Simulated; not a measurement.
# Ti2Sc2Tb2, PBE +U with spin-orbit coupling: a self-consistent calculation at fixed positions

Program: an electronic-structure code (development build), plane waves with its own PAW datasets. The cell is a known structure type with other elements put in, at an estimated volume. It was generated, and needn't be a real material.

## Input

Lengths are in Å, energies in eV and positions fractional. Keys for the starting density, mixing and convergence are left out.

```yaml
crystal:
  lattice:
    - [4.112411, 0.0, 0.0]
    - [0.0, 4.112411, 0.0]
    - [0.0, 0.0, 7.773771]
  atoms:
    - { symbol: Ti, position: [0.75, 0.25, 0.0] }
    - { symbol: Ti, position: [0.25, 0.75, 0.0] }
    - { symbol: Sc, position: [0.25, 0.25, 0.247] }
    - { symbol: Sc, position: [0.75, 0.75, 0.753] }
    - { symbol: Tb, position: [0.25, 0.25, 0.656] }
    - { symbol: Tb, position: [0.75, 0.75, 0.344] }
kpoints:
  mp_grid: { grid: [5, 5, 3], shift: [0.5, 0.5, 0.5] }
magnetization:
  noncollinear: true
  spin_orbit: true
scf:
  occupations: { method: fermi_dirac, width: 0.0193 }
hamiltonian:
  pseudopotentials: { kind: paw_fr }
  xc: pbe
  hubbard:
    projectors: all-electron-ortho-atomic
    sites: [{ species: Tb, l: f, u_eff: 2.21 }]
basis:
  ecutwfc: 420
```

## Result

- Free energy: -29168.4151 eV per cell, -4861.4025 eV per atom (its zero depends on the PAW datasets)
- Energy extrapolated to zero smearing: -29168.4044 eV per cell
- Valence electrons: 84
- k-points at the start of the run: 38 (the crystal's symmetry wasn't imposed)
- Spin: spinor wavefunctions, with every site's spin moment under 0.01 μB

Electrons near each atom are the smooth valence density's integral over a sphere (radii in Å: Ti 1.40, Sc 1.40, Tb 1.40). The spheres may overlap, only waves up to 11 Å⁻¹ are summed, and the values aren't ionic charges.

| Atom | Electrons |
|---|---|
| Ti 1 | 10.95 |
| Ti 2 | 10.95 |
| Sc 3 | 9.86 |
| Sc 4 | 9.86 |
| Tb 5 | 16.92 |
| Tb 6 | 16.92 |

Eigenvalues of the Hubbard occupation matrices (spin and orbital together):

- Tb 5 4f: 0.03 0.03 0.04 0.04 0.16 0.16 0.99 0.99 0.99 0.99 0.99 0.99 0.99 0.99
- Tb 6 4f: 0.03 0.03 0.04 0.04 0.16 0.16 0.99 0.99 0.99 0.99 0.99 0.99 0.99 0.99

Long-wave Fourier components of the smooth valence density, as its integral over the cell times exp(-iG·r), in electrons:

| h k l | d, Å | Re | Im |
|---|---|---|---|
| 0 0 1 | 7.774 | 3.14 | 0.00 |
| 0 0 2 | 3.887 | -8.39 | 0.00 |
| 0 1 1 | 3.635 | 7.29 | 0.00 |
| 0 1 -1 | 3.635 | -7.29 | 0.00 |
| 1 0 1 | 3.635 | 7.29 | 0.00 |
| 1 0 -1 | 3.635 | -7.29 | 0.00 |
| 1 1 0 | 2.908 | -20.6 | 0.00 |
| 1 -1 0 | 2.908 | 20.6 | 0.00 |
| 0 1 2 | 2.825 | -20.9 | 0.00 |
| 0 1 -2 | 2.825 | 20.9 | 0.00 |
| 1 0 2 | 2.825 | -20.9 | 0.00 |
| 1 0 -2 | 2.825 | 20.9 | 0.00 |
| 1 1 1 | 2.724 | 24.9 | 0.00 |
| 1 1 -1 | 2.724 | 24.9 | 0.00 |

This state isn't known to be the ground state. An open f shell has many self-consistent states, and a run often ends in a higher one.
